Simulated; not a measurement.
# Pb4Cl8, PBE: a self-consistent calculation at fixed positions

Program: an electronic-structure code (development build), plane waves with its own PAW datasets. The cell is strained, with displaced atoms. It was generated, and needn't be a real material.

## Input

Lengths are in Å, energies in eV and positions fractional. Keys for the starting density, mixing and convergence are left out.

```yaml
crystal:
  lattice:
    - [8.935053, 0.036734, 0.00182]
    - [0.030949, 7.583817, 0.01718]
    - [0.000912, 0.010218, 4.503822]
  atoms:
    - { symbol: Pb, position: [0.095734, 0.255808, 0.206008] }
    - { symbol: Pb, position: [0.913882, 0.763388, 0.720275] }
    - { symbol: Pb, position: [0.555609, 0.250227, 0.719579] }
    - { symbol: Pb, position: [0.422305, 0.722711, 0.193128] }
    - { symbol: Cl, position: [0.073283, 0.873979, 0.230229] }
    - { symbol: Cl, position: [0.900209, 0.155683, 0.794846] }
    - { symbol: Cl, position: [0.569392, 0.603734, 0.777509] }
    - { symbol: Cl, position: [0.435237, 0.384816, 0.177753] }
    - { symbol: Cl, position: [0.816903, 0.496786, 0.252213] }
    - { symbol: Cl, position: [0.148143, 0.538861, 0.746837] }
    - { symbol: Cl, position: [0.323739, 0.036048, 0.743412] }
    - { symbol: Cl, position: [0.673597, 0.015883, 0.24824] }
kpoints:
  mp_grid: { grid: [2, 3, 4], shift: [0.0, 0.0, 0.0] }
magnetization:
  spin_polarized: false
scf:
  occupations: { method: cold, width: 0.0119 }
  lower_state_search: "off"
hamiltonian:
  pseudopotentials: { kind: paw }
  xc: pbe
basis:
  ecutwfc: 420
```

## Result

- Free energy: -56273.1032 eV per cell, -4689.4253 eV per atom (its zero depends on the PAW datasets)
- Energy extrapolated to zero smearing: -56273.1032 eV per cell
- Valence electrons: 112
- k-points at the start of the run: 14
- Spin: not polarised

Electrons near each atom are the smooth valence density's integral over a sphere (radii in Å: Pb 1.40, Cl 1.28). The spheres may overlap, only waves up to 11 Å⁻¹ are summed, and the values aren't ionic charges.

| Atom | Electrons |
|---|---|
| Pb 1 | 11.75 |
| Pb 2 | 11.79 |
| Pb 3 | 11.91 |
| Pb 4 | 11.87 |
| Cl 5 | 6.23 |
| Cl 6 | 6.21 |
| Cl 7 | 6.33 |
| Cl 8 | 6.36 |
| Cl 9 | 6.18 |
| Cl 10 | 6.21 |
| Cl 11 | 6.21 |
| Cl 12 | 6.18 |

Long-wave Fourier components of the smooth valence density, as its integral over the cell times exp(-iG·r), in electrons:

| h k l | d, Å | Re | Im |
|---|---|---|---|
| 1 0 0 | 8.935 | -1.89 | -0.37 |
| 0 1 0 | 7.584 | -3.24 | -1.99 |
| 1 1 0 | 5.805 | 4.82 | 3.68 |
| 1 -1 0 | 5.758 | 6.40 | -2.21 |
| 0 0 1 | 4.504 | 7.34 | 0.89 |
| 2 0 0 | 4.467 | 22.1 | 0.81 |
| 1 0 1 | 4.022 | -10.5 | -4.53 |
| 1 0 -1 | 4.021 | 7.21 | -3.91 |
| 0 1 1 | 3.880 | -1.25 | 0.50 |
| 0 1 -1 | 3.865 | -2.36 | -2.08 |
| 2 1 0 | 3.863 | -21.3 | 0.67 |
| 2 -1 0 | 3.836 | 14.1 | 0.37 |
| 0 2 0 | 3.792 | -18.2 | -5.25 |
| 1 1 1 | 3.565 | -15.6 | -8.02 |

This state isn't known to be the ground state.
